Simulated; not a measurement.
# PbTiO3, r2SCAN +U: a self-consistent calculation at fixed positions

Program: an electronic-structure code (development build), plane waves with its own PAW datasets. The cell is strained, with displaced atoms. It was generated, and needn't be a real material.

## Input

Lengths are in Å, energies in eV and positions fractional. Keys for the starting density, mixing and convergence are left out.

```yaml
crystal:
  lattice:
    - [3.952215, 0.056605, 0.009168]
    - [0.056605, 3.96323, 0.002727]
    - [0.009351, 0.002781, 4.029504]
  atoms:
    - { symbol: Pb, position: [0.979093, 0.075361, 0.972443] }
    - { symbol: Ti, position: [0.541827, 0.544596, 0.562178] }
    - { symbol: O, position: [0.527635, 0.465146, 0.062885] }
    - { symbol: O, position: [0.476676, 0.049331, 0.601369] }
    - { symbol: O, position: [0.000776, 0.49632, 0.538837] }
kpoints:
  mp_grid: { grid: [5, 5, 5], shift: [0.5, 0.5, 0.0] }
magnetization:
  spin_polarized: true
scf:
  occupations: { method: fermi_dirac, width: 0.09 }
hamiltonian:
  pseudopotentials: { kind: paw }
  xc: r2scan
  hubbard:
    projectors: all-electron-ortho-atomic
    sites: [{ species: Ti, l: d, u_eff: 6.79 }]
    double_counting: amf
basis:
  ecutwfc: 500
```

## Result

- Free energy: -16135.2273 eV per cell, -3227.0455 eV per atom (its zero depends on the PAW datasets)
- Energy extrapolated to zero smearing: -16135.2273 eV per cell
- Valence electrons: 44
- k-points at the start of the run: 63
- Spin: collinear, with every site's spin moment under 0.01 μB

Electrons near each atom are the smooth valence density's integral over a sphere (radii in Å: Pb 1.40, Ti 1.40, O 0.95). The spheres may overlap, only waves up to 11 Å⁻¹ are summed, and the values aren't ionic charges.

| Atom | Electrons |
|---|---|
| Pb 1 | 11.90 |
| Ti 2 | 11.71 |
| O 3 | 5.71 |
| O 4 | 5.73 |
| O 5 | 5.75 |

Eigenvalues of the Hubbard occupation matrices (spin up; spin down):

- Ti 2 3d: 0.15 0.16 0.17 0.30 0.32; 0.15 0.16 0.17 0.30 0.32

Long-wave Fourier components of the smooth valence density, as the integral over the cell of the density times exp(-iG·r), in electrons:

| h k l | d, Å | Re | Im |
|---|---|---|---|
| 0 0 1 | 4.029 | -2.98 | 7.19 |
| 0 1 0 | 3.962 | -5.08 | -4.70 |
| 1 0 0 | 3.951 | -3.99 | 3.56 |
| 1 1 0 | 2.838 | 8.17 | -5.06 |
| 1 0 1 | 2.828 | 8.03 | -0.74 |
| 0 1 1 | 2.827 | 9.44 | -2.94 |
| 0 1 -1 | 2.823 | 8.90 | -6.14 |
| 1 0 -1 | 2.815 | 8.34 | 1.65 |
| 1 -1 0 | 2.759 | 8.13 | 0.49 |
| 1 1 1 | 2.325 | 11.7 | -1.05 |
| 1 1 -1 | 2.316 | 9.28 | 2.39 |
| 1 -1 1 | 2.279 | 8.19 | 1.59 |
| 1 -1 -1 | 2.274 | 8.48 | 4.00 |
| 0 0 2 | 2.015 | 13.3 | -8.53 |

This state isn't known to be the ground state.
